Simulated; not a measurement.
# VB2, a composed functional: a self-consistent calculation at fixed positions

Program: an electronic-structure code (development build), plane waves with its own PAW datasets. The cell is strained, with displaced atoms. It was generated, and needn't be a real material.

## Input

Lengths are in Å, energies in eV and positions fractional. Keys for the starting density, mixing and convergence are left out.

```yaml
crystal:
  lattice:
    - [1.504586, 2.555382, -0.001375]
    - [-1.40826, 2.499768, -0.035583]
    - [0.034872, -0.021753, 2.949493]
  atoms:
    - { symbol: V, position: [0.970467, 0.999142, 0.977181] }
    - { symbol: B, position: [0.334287, 0.386829, 0.503076] }
    - { symbol: B, position: [0.6654, 0.662739, 0.534268] }
kpoints:
  mp_grid: { grid: [7, 7, 6], shift: [0.0, 0.5, 0.0] }
magnetization:
  spin_polarized: false
scf:
  occupations: { method: gaussian, width: 0.0112 }
  lower_state_search: "off"
hamiltonian:
  pseudopotentials: { kind: paw }
  xc: { exchange: slater, correlation: pbe }
basis:
  ecutwfc: 420
```

## Result

- Free energy: -3130.6655 eV per cell, -1043.5552 eV per atom (its zero depends on the PAW datasets)
- Energy extrapolated to zero smearing: -3130.6654 eV per cell
- Valence electrons: 19
- k-points at the start of the run: 148
- Spin: not polarised

Electrons near each atom are the smooth valence density's integral over a sphere (radii in Å: V 1.40, B 1.15). The spheres may overlap, only waves up to 11 Å⁻¹ are summed, and the values aren't ionic charges.

| Atom | Electrons |
|---|---|
| V 1 | 13.36 |
| B 2 | 3.80 |
| B 3 | 3.81 |

Long-wave Fourier components of the smooth valence density, as the integral over the cell of the density times exp(-iG·r), in electrons:

| h k l | d, Å | Re | Im |
|---|---|---|---|
| 0 0 1 | 2.949 | 5.48 | 1.56 |
| 1 0 0 | 2.565 | 6.11 | 1.37 |
| 1 1 0 | 2.526 | 6.46 | 1.50 |
| 0 1 0 | 2.481 | 5.79 | 0.27 |
| 1 0 1 | 1.948 | 5.60 | 1.71 |
| 1 1 -1 | 1.933 | 5.58 | 0.24 |
| 0 1 -1 | 1.925 | 6.07 | -0.77 |
| 1 0 -1 | 1.923 | 5.93 | 0.29 |
| 1 1 1 | 1.904 | 5.30 | 1.63 |
| 0 1 1 | 1.873 | 5.60 | 0.61 |
| 2 1 0 | 1.482 | 3.38 | 1.29 |
| 0 0 2 | 1.474 | 3.56 | 0.91 |
| 1 -1 0 | 1.455 | 3.48 | 0.64 |
| 1 2 0 | 1.434 | 3.27 | 0.63 |

This state isn't known to be the ground state.
